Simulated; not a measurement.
# K2Nd2Si2S8, PBEsol: a self-consistent calculation at fixed positions

Program: an electronic-structure code (development build), plane waves with its own PAW datasets. The cell is disordered. It was generated, and needn't be a real material.

## Input

Lengths are in Å, energies in eV and positions fractional. Keys for the starting density, mixing and convergence are left out.

```yaml
crystal:
  lattice:
    - [6.560878, -0.87224, 0.54429]
    - [1.514314, 8.447344, -1.725843]
    - [0.242871, -0.852924, 6.697391]
  atoms:
    - { symbol: K, position: [0.566729, 0.882613, 0.216954] }
    - { symbol: K, position: [0.031239, 0.129637, 0.213577] }
    - { symbol: Nd, position: [0.266577, 0.381358, 0.893948] }
    - { symbol: Nd, position: [0.508529, 0.337125, 0.349274] }
    - { symbol: Si, position: [0.98124, 0.556699, 0.571176] }
    - { symbol: Si, position: [0.790616, 0.339691, 0.93343] }
    - { symbol: S, position: [0.900392, 0.583867, 0.219335] }
    - { symbol: S, position: [0.263121, 0.641667, 0.337837] }
    - { symbol: S, position: [0.894212, 0.852962, 0.812807] }
    - { symbol: S, position: [0.650893, 0.568747, 0.820342] }
    - { symbol: S, position: [0.279294, 0.715207, 0.719285] }
    - { symbol: S, position: [0.636145, 0.69361, 0.535083] }
    - { symbol: S, position: [0.333567, 0.001434, 0.725726] }
    - { symbol: S, position: [0.137273, 0.760889, 0.089133] }
kpoints:
  mp_grid: { grid: [3, 2, 3], shift: [0.0, 0.0, 0.5] }
magnetization:
  spin_polarized: false
scf:
  occupations: { method: fermi_dirac }
  lower_state_search: "off"
hamiltonian:
  pseudopotentials: { kind: paw }
  xc: pbesol
basis:
  ecutwfc: 420
```

## Result

- Free energy: -25821.6790 eV per cell, -1844.4056 eV per atom (its zero depends on the PAW datasets)
- Energy extrapolated to zero smearing: -25820.9126 eV per cell
- Valence electrons: 102
- k-points at the start of the run: 10
- Spin: not polarised

Electrons near each atom are the smooth valence density's integral over a sphere (radii in Å: K 1.40, Nd 1.40, Si 1.40, S 1.32). The spheres may overlap, only waves up to 11 Å⁻¹ are summed, and the values aren't ionic charges.

| Atom | Electrons |
|---|---|
| K 1 | 7.85 |
| K 2 | 7.84 |
| Nd 3 | 11.44 |
| Nd 4 | 11.48 |
| Si 5 | 3.01 |
| Si 6 | 2.93 |
| S 7 | 5.21 |
| S 8 | 5.25 |
| S 9 | 5.05 |
| S 10 | 5.19 |
| S 11 | 5.17 |
| S 12 | 5.17 |
| S 13 | 5.04 |
| S 14 | 5.18 |

Long-wave Fourier components of the smooth valence density, as its integral over the cell times exp(-iG·r), in electrons:

| h k l | d, Å | Re | Im |
|---|---|---|---|
| 0 1 0 | 8.297 | -15.8 | 8.15 |
| 1 0 0 | 6.564 | -7.21 | -10.1 |
| 0 0 1 | 6.348 | 5.88 | -5.89 |
| 0 1 -1 | 6.055 | 7.15 | -0.70 |
| 1 1 0 | 5.343 | -0.33 | 4.42 |
| 1 -1 0 | 4.972 | 8.76 | -1.76 |
| 1 0 1 | 4.948 | 16.0 | -4.17 |
| 1 -1 1 | 4.662 | 4.07 | 9.48 |
| 0 1 1 | 4.411 | -3.18 | -6.27 |
| 1 1 -1 | 4.266 | -4.03 | 6.42 |
| 1 0 -1 | 4.256 | 4.46 | -5.60 |
| 0 2 0 | 4.148 | -5.90 | 7.75 |
| 0 2 -1 | 4.124 | 5.57 | 3.64 |
| 1 1 1 | 3.930 | -1.77 | -1.38 |

This state isn't known to be the ground state.
